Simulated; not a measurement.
# PbAs2O6, r2SCAN: a self-consistent calculation at fixed positions

Program: an electronic-structure code (development build), plane waves with its own PAW datasets. The cell is a crystal's, with a point defect. It was generated, and needn't be a real material.

## Input

Lengths are in Å, energies in eV and positions fractional. Keys for the starting density, mixing and convergence are left out.

```yaml
crystal:
  lattice:
    - [4.812433, -0.001638, 0.012542]
    - [-2.407635, 4.156627, -0.007288]
    - [0.012644, -0.001183, 4.858513]
  atoms:
    - { symbol: Pb, position: [0.994332, 0.002216, 0.000129] }
    - { symbol: As, position: [0.341192, 0.664999, 0.494369] }
    - { symbol: As, position: [0.667614, 0.328804, 0.49142] }
    - { symbol: O, position: [0.623278, 0.000173, 0.291079] }
    - { symbol: O, position: [0.001791, 0.621542, 0.285281] }
    - { symbol: O, position: [0.379631, 0.382435, 0.294165] }
    - { symbol: O, position: [0.018012, 0.385355, 0.71484] }
    - { symbol: O, position: [0.379444, 0.008928, 0.701641] }
    - { symbol: O, position: [0.612995, 0.610447, 0.701889] }
kpoints:
  mp_grid: { grid: [4, 4, 4], shift: [0.5, 0.5, 0.5] }
magnetization:
  spin_polarized: false
scf:
  occupations: { method: fermi_dirac }
  lower_state_search: "off"
hamiltonian:
  pseudopotentials: { kind: paw }
  xc: r2scan
basis:
  ecutwfc: 500
```

## Result

- Free energy: -25056.6800 eV per cell, -2784.0756 eV per atom (its zero depends on the PAW datasets)
- Energy extrapolated to zero smearing: -25056.6800 eV per cell
- Valence electrons: 80
- k-points at the start of the run: 32
- Spin: not polarised

Electrons near each atom are the smooth valence density's integral over a sphere (radii in Å: Pb 1.40, As 1.40, O 0.95). The spheres may overlap, only waves up to 11 Å⁻¹ are summed, and the values aren't ionic charges.

| Atom | Electrons |
|---|---|
| Pb 1 | 12.11 |
| As 2 | 16.72 |
| As 3 | 16.55 |
| O 4 | 5.94 |
| O 5 | 5.87 |
| O 6 | 5.94 |
| O 7 | 5.85 |
| O 8 | 5.88 |
| O 9 | 5.92 |

Long-wave Fourier components of the smooth valence density, as the integral over the cell of the density times exp(-iG·r), in electrons:

| h k l | d, Å | Re | Im |
|---|---|---|---|
| 0 0 1 | 4.859 | -22.3 | -1.16 |
| 1 -1 0 | 4.166 | -5.72 | 1.15 |
| 1 0 0 | 4.163 | -7.08 | -0.10 |
| 0 1 0 | 4.156 | -6.76 | -0.66 |
| 1 -1 1 | 3.170 | 18.2 | 0.87 |
| 1 0 1 | 3.168 | 21.0 | 0.52 |
| 0 1 -1 | 3.159 | 18.4 | -0.02 |
| 0 1 1 | 3.157 | 19.0 | 0.23 |
| 1 -1 -1 | 3.155 | 18.3 | -0.78 |
| 1 0 -1 | 3.155 | 19.2 | -0.06 |
| 0 0 2 | 2.429 | 3.16 | 1.04 |
| 2 -1 0 | 2.406 | 12.0 | -0.39 |
| 1 -2 0 | 2.402 | 11.8 | -0.89 |
| 1 1 0 | 2.400 | 12.0 | 0.76 |

This state isn't known to be the ground state.
